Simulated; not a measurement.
# Rb2Sn2Sb2, a composed functional: a self-consistent calculation at fixed positions

Program: an electronic-structure code (development build), plane waves with its own PAW datasets. The cell is a known structure type with other elements put in, at an estimated volume, with no exact symmetry. It was generated, and needn't be a real material.

## Input

Lengths are in Å, energies in eV and positions fractional. Keys for the starting density, mixing and convergence are left out.

```yaml
crystal:
  lattice:
    - [2.22453836, 3.81508722, -0.04428129]
    - [-2.25877449, 3.83485285, -0.00473414]
    - [-0.11946753, -0.08548856, 13.44200132]
  atoms:
    - { symbol: Rb, position: [0.19057, 0.420257, 0.682678] }
    - { symbol: Rb, position: [0.645841, 0.66354, 0.225806] }
    - { symbol: Sn, position: [0.981332, 0.054571, 0.998412] }
    - { symbol: Sn, position: [0.044601, 0.017201, 0.519639] }
    - { symbol: Sb, position: [0.359713, 0.316187, 0.37028] }
    - { symbol: Sb, position: [0.719663, 0.557746, 0.911947] }
kpoints:
  mp_grid: { grid: [5, 5, 2], shift: [0.0, 0.0, 0.0] }
magnetization:
  spin_polarized: false
scf:
  occupations: { method: gaussian, width: 0.0991 }
  lower_state_search: "off"
hamiltonian:
  pseudopotentials: { kind: paw }
  xc: { exchange: { slater: 0.14, rpbe: 0.86 }, correlation: lyp }
basis:
  ecutwfc: 420
```

## Result

- Free energy: -31422.1286 eV per cell, -5237.0214 eV per atom (its zero depends on the PAW datasets)
- Energy extrapolated to zero smearing: -31422.1247 eV per cell
- Valence electrons: 76
- k-points at the start of the run: 26
- Spin: not polarised

Electrons near each atom are the smooth valence density's integral over a sphere (radii in Å: Rb 1.40, Sn 1.40, Sb 1.40). The spheres may overlap, only waves up to 11 Å⁻¹ are summed, and the values aren't ionic charges.

| Atom | Electrons |
|---|---|
| Rb 1 | 7.50 |
| Rb 2 | 7.51 |
| Sn 3 | 12.50 |
| Sn 4 | 12.14 |
| Sb 5 | 13.09 |
| Sb 6 | 13.41 |

Long-wave Fourier components of the smooth valence density, as its integral over the cell times exp(-iG·r), in electrons:

| h k l | d, Å | Re | Im |
|---|---|---|---|
| 0 0 1 | 13.440 | 0.32 | -1.82 |
| 0 0 2 | 6.720 | 17.5 | 14.8 |
| 0 0 3 | 4.480 | 11.6 | 11.8 |
| 0 1 0 | 3.883 | -2.87 | -8.22 |
| 1 0 0 | 3.852 | 9.08 | -0.07 |
| 1 1 0 | 3.825 | 5.95 | -8.43 |
| 0 1 1 | 3.739 | -6.37 | 6.94 |
| 1 0 -1 | 3.725 | 4.39 | 10.8 |
| 0 1 -1 | 3.721 | -2.37 | 11.7 |
| 1 1 -1 | 3.691 | -1.21 | -17.6 |
| 1 0 1 | 3.682 | -0.39 | 30.3 |
| 1 1 1 | 3.666 | 8.37 | -13.9 |
| 0 1 2 | 3.375 | 23.5 | -14.6 |
| 1 0 -2 | 3.374 | 22.4 | 13.0 |

This state isn't known to be the ground state.
